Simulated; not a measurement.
# O6K4Si2Li2, PBE: a self-consistent calculation at fixed positions

Program: an electronic-structure code (development build), plane waves with its own PAW datasets. The cell is a known structure type with other elements put in, then strained and with its atoms displaced. It was generated, and needn't be a real material.

## Input

Lengths are in Å, energies in eV and positions fractional. Keys for the starting density, mixing and convergence are left out.

```yaml
crystal:
  lattice:
    - [4.536058, 3.082802, 0.03565]
    - [4.512173, -3.048391, -0.044235]
    - [1.659975, -0.088005, -7.471938]
  atoms:
    - { symbol: O, position: [0.908818, 0.570931, 0.915169] }
    - { symbol: O, position: [0.416438, 0.100547, 0.093508] }
    - { symbol: K, position: [0.014559, 0.98816, 0.001051] }
    - { symbol: Si, position: [0.481302, 0.213529, 0.212405] }
    - { symbol: Si, position: [0.788511, 0.499228, 0.78271] }
    - { symbol: Li, position: [0.525536, 0.728716, 0.036075] }
    - { symbol: Li, position: [0.273182, 0.474108, 0.963208] }
    - { symbol: K, position: [0.495079, 0.165498, 0.681951] }
    - { symbol: K, position: [0.840082, 0.502924, 0.331861] }
    - { symbol: O, position: [0.51463, 0.637537, 0.785284] }
    - { symbol: O, position: [0.369658, 0.489411, 0.221251] }
    - { symbol: O, position: [0.674246, 0.085348, 0.324996] }
    - { symbol: O, position: [0.950227, 0.333727, 0.652246] }
    - { symbol: K, position: [0.166799, 0.827327, 0.513303] }
kpoints:
  mp_grid: { grid: [4, 4, 3], shift: [0.5, 0.0, 0.5] }
magnetization:
  spin_polarized: false
scf:
  occupations: { method: fermi_dirac }
  lower_state_search: "off"
hamiltonian:
  pseudopotentials: { kind: paw }
  xc: pbe
basis:
  ecutwfc: 420
```

## Result

- Free energy: -11238.6189 eV per cell, -802.7585 eV per atom (its zero depends on the PAW datasets)
- Energy extrapolated to zero smearing: -11238.5924 eV per cell
- Valence electrons: 86
- k-points at the start of the run: 24
- Spin: not polarised

Electrons near each atom are the smooth valence density's integral over a sphere (radii in Å: O 0.95, K 1.40, Si 1.40, Li 1.40). The spheres may overlap, only waves up to 11 Å⁻¹ are summed, and the values aren't ionic charges.

| Atom | Electrons |
|---|---|
| O 1 | 5.92 |
| O 2 | 6.05 |
| K 3 | 7.94 |
| Si 4 | 10.58 |
| Si 5 | 9.36 |
| Li 6 | 3.36 |
| Li 7 | 3.50 |
| K 8 | 7.89 |
| K 9 | 7.90 |
| O 10 | 5.99 |
| O 11 | 5.99 |
| O 12 | 6.01 |
| O 13 | 5.93 |
| K 14 | 7.86 |

Long-wave Fourier components of the smooth valence density, as its integral over the cell times exp(-iG·r), in electrons:

| h k l | d, Å | Re | Im |
|---|---|---|---|
| 0 0 1 | 7.468 | 5.60 | 0.17 |
| 1 0 0 | 5.066 | -4.00 | 2.59 |
| 0 1 0 | 5.005 | -5.39 | -4.45 |
| 0 1 1 | 4.467 | -2.94 | -1.01 |
| 1 1 0 | 4.415 | -0.22 | -0.03 |
| 1 0 1 | 4.411 | -2.94 | 1.41 |
| 1 1 1 | 4.226 | 6.88 | -0.24 |
| 1 0 -1 | 4.004 | -1.74 | -6.09 |
| 0 1 -1 | 3.905 | 1.97 | 5.58 |
| 0 0 2 | 3.734 | -4.01 | -0.99 |
| 1 1 -1 | 3.483 | -13.9 | 0.93 |
| 0 1 2 | 3.225 | 2.45 | 0.38 |
| 1 1 2 | 3.218 | 7.45 | -1.49 |
| 1 0 2 | 3.167 | 3.83 | -1.65 |

This state isn't known to be the ground state.
